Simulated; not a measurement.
# PrAg2, PBE: a self-consistent calculation at fixed positions

Program: an electronic-structure code (development build), plane waves with its own PAW datasets. The cell is a known structure type with other elements put in, then strained and with its atoms displaced. It was generated, and needn't be a real material.

## Input

Lengths are in Å, energies in eV and positions fractional. Keys for the starting density, mixing and convergence are left out.

```yaml
crystal:
  lattice:
    - [2.40657, 4.173341, 0.002687]
    - [-2.411133, 4.175975, 0.001267]
    - [0.000985, 0.001583, 3.341923]
  atoms:
    - { symbol: Pr, position: [0.009213, 0.014723, 0.047967] }
    - { symbol: Ag, position: [0.347693, 0.332755, 0.488367] }
    - { symbol: Ag, position: [0.666295, 0.656269, 0.484335] }
kpoints:
  mp_grid: { grid: [4, 4, 5], shift: [0.5, 0.0, 0.5] }
magnetization:
  spin_polarized: false
scf:
  occupations: { method: fermi_dirac }
  lower_state_search: "off"
hamiltonian:
  pseudopotentials: { kind: paw }
  xc: pbe
basis:
  ecutwfc: 420
```

## Result

- Free energy: -22115.7183 eV per cell, -7371.9061 eV per atom (its zero depends on the PAW datasets)
- Energy extrapolated to zero smearing: -22115.4816 eV per cell
- Valence electrons: 51
- k-points at the start of the run: 40
- Spin: not polarised

Electrons near each atom are the smooth valence density's integral over a sphere (radii in Å: Pr 1.40, Ag 1.40). The spheres may overlap, only waves up to 11 Å⁻¹ are summed, and the values aren't ionic charges.

| Atom | Electrons |
|---|---|
| Pr 1 | 10.44 |
| Ag 2 | 18.15 |
| Ag 3 | 18.15 |

Long-wave Fourier components of the smooth valence density, as its integral over the cell times exp(-iG·r), in electrons:

| h k l | d, Å | Re | Im |
|---|---|---|---|
| 0 1 0 | 4.175 | -7.98 | -1.31 |
| 1 1 0 | 4.175 | -5.16 | -1.09 |
| 1 0 0 | 4.171 | -8.35 | 0.25 |
| 0 0 1 | 3.342 | -21.0 | -4.25 |
| 1 1 1 | 2.610 | 13.4 | -1.23 |
| 1 0 1 | 2.609 | 16.5 | -1.06 |
| 0 1 -1 | 2.609 | 15.9 | 0.34 |
| 0 1 1 | 2.609 | 16.1 | -0.26 |
| 1 1 -1 | 2.608 | 14.3 | -0.26 |
| 1 0 -1 | 2.607 | 16.1 | -0.45 |
| 1 2 0 | 2.411 | 24.4 | -0.41 |
| 1 -1 0 | 2.409 | 24.5 | -1.50 |
| 2 1 0 | 2.409 | 24.3 | -1.90 |
| 0 2 0 | 2.087 | -5.13 | -1.06 |

This state isn't known to be the ground state.
